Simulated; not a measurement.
# Cl2Gd2C, r2SCAN +U: a self-consistent calculation at fixed positions

Program: an electronic-structure code (development build), plane waves with its own PAW datasets. The cell is strained, with displaced atoms. It was generated, and needn't be a real material.

## Input

Lengths are in Å, energies in eV and positions fractional. Keys for the starting density, mixing and convergence are left out.

```yaml
crystal:
  lattice:
    - [1.924832, 3.438789, -0.083627]
    - [-1.738851, 3.331413, -0.194124]
    - [0.277741, -0.403075, 9.911714]
  atoms:
    - { symbol: Cl, position: [0.411041, 0.33021, 0.834805], spin: 0.0 }
    - { symbol: Cl, position: [0.62757, 0.67387, 0.1645], spin: 0.0 }
    - { symbol: Gd, position: [0.250044, 0.3644, 0.333894], spin: 7.0 }
    - { symbol: Gd, position: [0.6508, 0.658561, 0.656894], spin: -7.0 }
    - { symbol: C, position: [0.009307, 0.034766, 0.511539], spin: 0.0 }
kpoints:
  mp_grid: { grid: [6, 6, 2], shift: [0.0, 0.0, 0.5] }
magnetization:
  spin_polarized: true
scf:
  occupations: { method: fermi_dirac, width: 0.0333 }
hamiltonian:
  pseudopotentials: { kind: paw }
  xc: r2scan
  hubbard:
    projectors: all-electron-ortho-atomic
    sites:
      - { species: Gd, l: f, u_eff: 4.4 }
      - { species: Cl, l: p, u_eff: 0.0 }
    v: [{ species: [Gd, Cl], l: [f, p], v: 0.54, r_cut: 3.151 }]
basis:
  ecutwfc: 500
```

## Result

- Free energy: -21118.3543 eV per cell, -4223.6709 eV per atom (its zero depends on the PAW datasets)
- Energy extrapolated to zero smearing: -21118.3543 eV per cell
- Valence electrons: 54
- k-points at the start of the run: 36
- Spin: collinear
- Total spin moment of the cell: about 0.0 μB

Electrons near each atom are the smooth valence density's integral over a sphere (radii in Å: Cl 1.28, Gd 1.40, C 1.06). The spheres may overlap, only waves up to 11 Å⁻¹ are summed, and the values aren't ionic charges. The spin moments are the program's own, from other spheres that don't overlap.

| Atom | Electrons | Spin moment, μB |
|---|---|---|
| Cl 1 | 6.29 | 0.01 |
| Cl 2 | 6.30 | -0.02 |
| Gd 3 | 15.64 | 7.05 |
| Gd 4 | 15.73 | -6.94 |
| C 5 | 3.54 | -0.08 |

Long-wave Fourier components of the smooth valence density, as its integral over the cell times exp(-iG·r), in electrons:

| h k l | d, Å | Re | Im |
|---|---|---|---|
| 0 0 1 | 9.873 | -15.0 | -0.17 |
| 0 0 2 | 4.936 | -14.0 | -1.20 |
| 1 1 0 | 3.372 | -11.5 | -3.71 |
| 1 0 0 | 3.297 | -9.96 | -1.53 |
| 0 0 3 | 3.291 | 11.6 | 2.48 |
| 1 1 -1 | 3.276 | -5.31 | -2.02 |
| 1 0 1 | 3.141 | -14.6 | -4.46 |
| 0 1 0 | 3.135 | -13.9 | 0.41 |
| 1 0 -1 | 3.114 | 10.5 | 6.66 |
| 1 1 1 | 3.112 | 11.2 | 7.52 |
| 0 1 -1 | 3.070 | 11.2 | -1.65 |
| 0 1 1 | 2.912 | -5.95 | 0.96 |
| 1 1 -2 | 2.900 | 28.4 | 2.35 |
| 0 1 -2 | 2.764 | -9.76 | 1.01 |

This state isn't known to be the ground state.
